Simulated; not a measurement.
# Ir6B6Ba3, r2SCAN: a self-consistent calculation at fixed positions

Program: an electronic-structure code (development build), plane waves with its own PAW datasets. The cell is a slab in vacuum. It was generated, and needn't be a real material.

## Input

Lengths are in Å, energies in eV and positions fractional. Keys for the starting density, mixing and convergence are left out.

```yaml
crystal:
  lattice:
    - [3.959299, 0.0, 0.0]
    - [-0.0027, 3.980576, 0.0]
    - [0.0, 0.0, 27.901938]
  atoms:
    - { symbol: Ir, position: [0.412831, 0.916788, 0.077191] }
    - { symbol: Ir, position: [0.864117, 0.505517, 0.275549] }
    - { symbol: Ir, position: [0.302333, 0.021386, 0.481193] }
    - { symbol: Ir, position: [0.934825, 0.470224, 0.073079] }
    - { symbol: Ir, position: [0.348752, 0.997078, 0.269631] }
    - { symbol: Ir, position: [0.838579, 0.523563, 0.473659] }
    - { symbol: B, position: [0.384854, 0.443309, 0.030676] }
    - { symbol: B, position: [0.875013, 0.954997, 0.227009] }
    - { symbol: B, position: [0.340481, 0.566001, 0.428221] }
    - { symbol: B, position: [0.882322, 0.955023, 0.122462] }
    - { symbol: B, position: [0.387769, 0.469371, 0.322744] }
    - { symbol: B, position: [0.804291, 0.038908, 0.53266] }
    - { symbol: Ba, position: [0.374219, 0.469033, 0.180521] }
    - { symbol: Ba, position: [0.852566, 0.001746, 0.375608] }
    - { symbol: Ba, position: [0.29946, 0.538321, 0.582984] }
kpoints:
  mp_grid: { grid: [5, 5, 1], shift: [0.0, 0.0, 0.0] }
magnetization:
  spin_polarized: false
scf:
  occupations: { method: fermi_dirac, width: 0.0573 }
  lower_state_search: "off"
hamiltonian:
  pseudopotentials: { kind: paw }
  xc: r2scan
basis:
  ecutwfc: 500
```

## Result

- Free energy: -90521.4163 eV per cell, -6034.7611 eV per atom (its zero depends on the PAW datasets)
- Energy extrapolated to zero smearing: -90521.3557 eV per cell
- Valence electrons: 150
- k-points at the start of the run: 13
- Spin: not polarised

Electrons near each atom are the smooth valence density's integral over a sphere (radii in Å: Ir 1.40, B 1.15, Ba 1.40). The spheres may overlap, only waves up to 11 Å⁻¹ are summed, and the values aren't ionic charges.

| Atom | Electrons |
|---|---|
| Ir 1 | 15.94 |
| Ir 2 | 16.00 |
| Ir 3 | 15.87 |
| Ir 4 | 15.94 |
| Ir 5 | 16.00 |
| Ir 6 | 15.87 |
| B 7 | 2.46 |
| B 8 | 2.61 |
| B 9 | 2.48 |
| B 10 | 2.48 |
| B 11 | 2.45 |
| B 12 | 2.39 |
| Ba 13 | 7.46 |
| Ba 14 | 7.43 |
| Ba 15 | 7.37 |

Long-wave Fourier components of the smooth valence density, as its integral over the cell times exp(-iG·r), in electrons:

| h k l | d, Å | Re | Im |
|---|---|---|---|
| 0 0 1 | 27.902 | -20.9 | -73.5 |
| 0 0 2 | 13.951 | 21.0 | -15.5 |
| 0 0 3 | 9.301 | -14.4 | -12.5 |
| 0 0 4 | 6.976 | 30.8 | -30.5 |
| 0 0 5 | 5.580 | -44.5 | -48.4 |
| 0 0 6 | 4.650 | -26.6 | 20.9 |
| 0 0 7 | 3.986 | -14.8 | -6.17 |
| 0 1 0 | 3.981 | -5.94 | 5.25 |
| 1 0 0 | 3.959 | 1.81 | -7.35 |
| 0 1 1 | 3.941 | -0.16 | 1.04 |
| 0 1 -1 | 3.941 | -4.07 | 1.95 |
| 1 0 1 | 3.920 | -3.16 | -1.84 |
| 1 0 -1 | 3.920 | -4.08 | 0.94 |
| 0 1 2 | 3.828 | 1.23 | 8.44 |

This state isn't known to be the ground state.
